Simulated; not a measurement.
# NiO2Cu, a composed functional: a self-consistent calculation at fixed positions

Program: an electronic-structure code (development build), plane waves with its own PAW datasets. The cell is a known structure type with other elements put in, then strained and with its atoms displaced. It was generated, and needn't be a real material.

## Input

Lengths are in Å, energies in eV and positions fractional. Keys for the starting density, mixing and convergence are left out.

```yaml
crystal:
  lattice:
    - [1.623602, -2.62388, 0.102461]
    - [-1.474932, 0.737362, 5.652268]
    - [-1.531976, -2.57098, 0.039816]
  atoms:
    - { symbol: Ni, position: [0.940408, 0.505353, 0.546647] }
    - { symbol: O, position: [0.192889, 0.325074, 0.904675] }
    - { symbol: O, position: [0.77628, 0.666074, 0.174146] }
    - { symbol: Cu, position: [0.945205, 0.013791, 0.068657] }
kpoints:
  mp_grid: { grid: [5, 2, 5], shift: [0, 0, 0] }
magnetization:
  spin_polarized: false
scf:
  occupations: { method: fermi_dirac }
hamiltonian:
  pseudopotentials: { kind: paw }
  xc: { exchange: pbe, correlation: pbe, exx: { coeff: 0.159 } }
basis:
  ecutwfc: 420
```

## Result

The hybrid ran on the mesh above. Its free energy and density were then corrected to a 7×3×7 mesh, by adding the change that a PBE run showed between the two meshes.

- Free energy: -13594.6139 eV per cell, -3398.6535 eV per atom (its zero depends on the PAW datasets)
- Valence electrons: 49
- k-points at the start of the run: 26
- Spin: not polarised

Electrons near each atom are the smooth valence density's integral over a sphere (radii in Å: Ni 1.38, O 0.95, Cu 1.40). The spheres may overlap, only waves up to 11 Å⁻¹ are summed, and the values aren't ionic charges.

| Atom | Electrons |
|---|---|
| Ni 1 | 18.16 |
| O 2 | 5.66 |
| O 3 | 5.69 |
| Cu 4 | 18.80 |

Long-wave Fourier components of the smooth valence density, as its integral over the cell times exp(-iG·r), in electrons:

| h k l | d, Å | Re | Im |
|---|---|---|---|
| 0 1 0 | 5.698 | -4.31 | -1.11 |
| 0 2 0 | 2.849 | 22.4 | -3.61 |
| 1 -1 0 | 2.674 | 6.76 | 1.11 |
| 1 0 0 | 2.652 | 26.7 | 9.42 |
| 0 0 1 | 2.626 | 5.51 | -3.38 |
| 1 0 1 | 2.585 | 8.04 | -3.26 |
| 0 1 1 | 2.532 | 25.9 | -11.1 |
| 1 -1 1 | 2.446 | 24.9 | 1.40 |
| 1 1 1 | 2.272 | 18.1 | -0.90 |
| 0 1 -1 | 2.261 | 16.3 | 5.31 |
| 1 -2 0 | 2.241 | 14.5 | 10.8 |
| 1 1 0 | 2.203 | -5.17 | -1.45 |
| 0 2 1 | 2.091 | -6.52 | -1.72 |
| 1 -2 1 | 2.015 | -4.07 | 0.51 |

This state isn't known to be the ground state.
